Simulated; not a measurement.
# N2Nb2Cr2, HSE06: a self-consistent calculation at fixed positions

Program: an electronic-structure code (development build), plane waves with its own PAW datasets. The cell matches entry 1528599 of the Crystallography Open Database, at 0.970 times its volume per atom.

## Input

Lengths are in Å, energies in eV and positions fractional. Keys for the starting density, mixing and convergence are left out.

```yaml
crystal:
  lattice:
    - [3.00617291, 0.0, 0.0]
    - [0.0, 3.00617291, 0.0]
    - [0.0, 0.0, 7.3159776]
  atoms:
    - { symbol: "N", position: [0.0, 0.5, 0.35] }
    - { symbol: "N", position: [0.5, 0.0, 0.65] }
    - { symbol: Nb, position: [0.0, 0.5, 0.669], spin: 1.0 }
    - { symbol: Nb, position: [0.5, 0.0, 0.331], spin: 1.0 }
    - { symbol: Cr, position: [0.0, 0.5, 0.088], spin: 3.0 }
    - { symbol: Cr, position: [0.5, 0.0, 0.912], spin: 3.0 }
kpoints:
  mp_grid: { grid: [6, 6, 3], shift: [0, 0, 0] }
magnetization:
  spin_polarized: true
scf:
  occupations: { method: fermi_dirac, width: 0.0801 }
hamiltonian:
  pseudopotentials: { kind: paw }
  xc: hse06
basis:
  ecutwfc: 420
```

## Result

- Free energy: -16633.3376 eV per cell, -2772.2229 eV per atom (its zero depends on the PAW datasets)
- Energy extrapolated to zero smearing: -16633.3168 eV per cell
- Valence electrons: 64
- k-points at the start of the run: 20
- Spin: collinear
- Total spin moment of the cell: about 0.0 μB

Electrons near each atom are the smooth valence density's integral over a sphere (radii in Å: N 1.02, Nb 1.40, Cr 1.40). The spheres may overlap, only waves up to 11 Å⁻¹ are summed, and the values aren't ionic charges. The spin moments are the program's own, from other spheres that don't overlap.

| Atom | Electrons | Spin moment, μB |
|---|---|---|
| N 1 | 5.24 | -0.02 |
| N 2 | 5.24 | 0.02 |
| Nb 3 | 11.81 | -0.29 |
| Nb 4 | 11.81 | 0.29 |
| Cr 5 | 14.03 | -1.85 |
| Cr 6 | 14.03 | 1.85 |

Long-wave Fourier components of the smooth valence density, as its integral over the cell times exp(-iG·r), in electrons:

| h k l | d, Å | Re | Im |
|---|---|---|---|
| 0 0 1 | 7.316 | 5.48 | 0.00 |
| 0 0 2 | 3.658 | -1.54 | 0.00 |
| 0 1 1 | 2.781 | 0.00 | 3.67 |
| 0 1 -1 | 2.781 | 0.00 | -3.67 |
| 1 0 1 | 2.781 | 0.00 | -3.67 |
| 1 0 -1 | 2.781 | 0.00 | 3.67 |
| 0 0 3 | 2.439 | 14.1 | 0.00 |
| 0 1 2 | 2.322 | 0.00 | 16.7 |
| 0 1 -2 | 2.322 | 0.00 | -16.7 |
| 1 0 2 | 2.322 | 0.00 | -16.7 |
| 1 0 -2 | 2.322 | 0.00 | 16.7 |
| 1 1 0 | 2.126 | -26.8 | 0.00 |
| 1 -1 0 | 2.126 | -26.8 | 0.00 |
| 1 1 1 | 2.041 | -5.07 | 0.00 |

This state isn't known to be the ground state. A hybrid can settle in a wrong state on a partly filled d or f shell, so these values are doubtful.
